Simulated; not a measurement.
# Fe8Yb4, r2SCAN: a self-consistent calculation at fixed positions

Program: an electronic-structure code (development build), plane waves with its own PAW datasets. The cell is a slab in vacuum. It was generated, and needn't be a real material.

## Input

Lengths are in Å, energies in eV and positions fractional. Keys for the starting density, mixing and convergence are left out.

```yaml
crystal:
  lattice:
    - [7.202744, 0.0, 0.0]
    - [0.150799, 5.047404, 0.0]
    - [0.0, 0.0, 21.12364714]
  atoms:
    - { symbol: Fe, position: [0.756072, 0.353448, 0.41111171] }
    - { symbol: Fe, position: [0.223056, 0.892262, 0.53170831] }
    - { symbol: Fe, position: [0.011167, 0.610368, 0.46399552] }
    - { symbol: Fe, position: [0.473691, 0.179202, 0.59760737] }
    - { symbol: Fe, position: [0.743542, 0.898365, 0.40573226] }
    - { symbol: Fe, position: [0.247985, 0.414756, 0.52869793] }
    - { symbol: Fe, position: [0.502602, 0.137753, 0.47162176] }
    - { symbol: Fe, position: [0.01343, 0.662342, 0.58850427] }
    - { symbol: Yb, position: [0.138846, 0.14429, 0.40239263] }
    - { symbol: Yb, position: [0.622761, 0.674835, 0.52801587] }
    - { symbol: Yb, position: [0.342712, 0.64635, 0.41006155] }
    - { symbol: Yb, position: [0.863661, 0.163701, 0.54037899] }
kpoints:
  mp_grid: { grid: [3, 4, 1], shift: [0.5, 0.0, 0.0] }
magnetization:
  spin_polarized: false
scf:
  occupations: { method: fermi_dirac }
  lower_state_search: standard
hamiltonian:
  pseudopotentials: { kind: paw }
  xc: r2scan
efield:
  axis: 3
  dipole_correction: true
basis:
  ecutwfc: 500
```

## Result

- Free energy: -91091.0156 eV per cell, -7590.9180 eV per atom (its zero depends on the PAW datasets)
- Energy extrapolated to zero smearing: -91090.3416 eV per cell
- Valence electrons: 224
- k-points at the start of the run: 7
- Spin: not polarised

Electrons near each atom are the smooth valence density's integral over a sphere (radii in Å: Fe 1.40, Yb 1.40). The spheres may overlap, only waves up to 11 Å⁻¹ are summed, and the values aren't ionic charges.

| Atom | Electrons |
|---|---|
| Fe 1 | 15.53 |
| Fe 2 | 15.72 |
| Fe 3 | 15.76 |
| Fe 4 | 15.24 |
| Fe 5 | 15.44 |
| Fe 6 | 15.80 |
| Fe 7 | 15.67 |
| Fe 8 | 15.49 |
| Yb 9 | 22.15 |
| Yb 10 | 22.13 |
| Yb 11 | 22.20 |
| Yb 12 | 22.10 |

Long-wave Fourier components of the smooth valence density, as its integral over the cell times exp(-iG·r), in electrons:

| h k l | d, Å | Re | Im |
|---|---|---|---|
| 0 0 1 | 21.124 | -201 | -16.4 |
| 0 0 2 | 10.562 | 142 | 24.0 |
| 1 0 0 | 7.199 | 3.48 | -7.45 |
| 0 0 3 | 7.041 | -66.5 | -18.0 |
| 1 0 1 | 6.815 | -5.20 | 4.47 |
| 1 0 -1 | 6.815 | -0.42 | 7.53 |
| 1 0 2 | 5.949 | 4.93 | -0.81 |
| 1 0 -2 | 5.949 | -3.07 | -3.82 |
| 0 0 4 | 5.281 | -0.45 | 0.06 |
| 0 1 0 | 5.047 | 0.07 | -2.69 |
| 1 0 3 | 5.034 | -2.61 | -1.25 |
| 1 0 -3 | 5.034 | 6.12 | -2.59 |
| 0 1 1 | 4.909 | 0.97 | 0.41 |
| 0 1 -1 | 4.909 | 0.98 | 2.32 |

This state isn't known to be the ground state.
